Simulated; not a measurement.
# Sr2I4, r2SCAN: a self-consistent calculation at fixed positions

Program: an electronic-structure code (development build), plane waves with its own PAW datasets. The cell is a known structure type with other elements put in, at an estimated volume, with no exact symmetry. It was generated, and needn't be a real material.

## Input

Lengths are in Å, energies in eV and positions fractional. Keys for the starting density, mixing and convergence are left out.

```yaml
crystal:
  lattice:
    - [-3.14926877, 4.83049746, 4.82963787]
    - [6.11955349, 0.05354318, -0.16275439]
    - [3.23660279, 4.96326787, -4.90861205]
  atoms:
    - { symbol: Sr, position: [0.297951, 0.085547, 0.195798] }
    - { symbol: Sr, position: [0.703387, 0.941779, 0.781807] }
    - { symbol: I, position: [0.265542, 0.373405, 0.578153] }
    - { symbol: I, position: [0.856946, 0.251779, 0.256952] }
    - { symbol: I, position: [0.672831, 0.549082, 0.467916] }
    - { symbol: I, position: [0.108196, 0.698365, 0.742782] }
kpoints:
  mp_grid: { grid: [3, 4, 3], shift: [0.0, 0.5, 0.5] }
magnetization:
  spin_polarized: false
scf:
  occupations: { method: fermi_dirac }
  lower_state_search: "off"
hamiltonian:
  pseudopotentials: { kind: paw }
  xc: r2scan
basis:
  ecutwfc: 500
```

## Result

- Free energy: -37226.9247 eV per cell, -6204.4875 eV per atom (its zero depends on the PAW datasets)
- Energy extrapolated to zero smearing: -37226.8915 eV per cell
- Valence electrons: 88
- k-points at the start of the run: 18
- Spin: not polarised

Electrons near each atom are the smooth valence density's integral over a sphere (radii in Å: Sr 1.40, I 1.40). The spheres may overlap, only waves up to 11 Å⁻¹ are summed, and the values aren't ionic charges.

| Atom | Electrons |
|---|---|
| Sr 1 | 7.82 |
| Sr 2 | 7.84 |
| I 3 | 15.14 |
| I 4 | 15.07 |
| I 5 | 15.14 |
| I 6 | 15.08 |

Long-wave Fourier components of the smooth valence density, as its integral over the cell times exp(-iG·r), in electrons:

| h k l | d, Å | Re | Im |
|---|---|---|---|
| 0 0 1 | 6.896 | -25.8 | 4.52 |
| 1 0 0 | 6.789 | 8.25 | 0.72 |
| 1 -1 -1 | 5.282 | -14.7 | -0.38 |
| 0 1 1 | 5.225 | -2.35 | -1.52 |
| 1 -1 0 | 5.146 | -0.05 | 0.22 |
| 0 1 0 | 5.028 | -15.4 | -7.57 |
| 1 0 1 | 4.896 | 21.6 | 1.98 |
| 1 0 -1 | 4.782 | -10.3 | -3.59 |
| 0 1 2 | 3.633 | -28.5 | 1.38 |
| 1 -1 -2 | 3.628 | 27.6 | -0.46 |
| 2 -1 -1 | 3.570 | -15.0 | -4.38 |
| 2 -1 0 | 3.550 | -23.6 | -0.85 |
| 1 1 1 | 3.518 | -29.9 | -5.41 |
| 1 -1 1 | 3.498 | -16.5 | 2.00 |

This state isn't known to be the ground state.
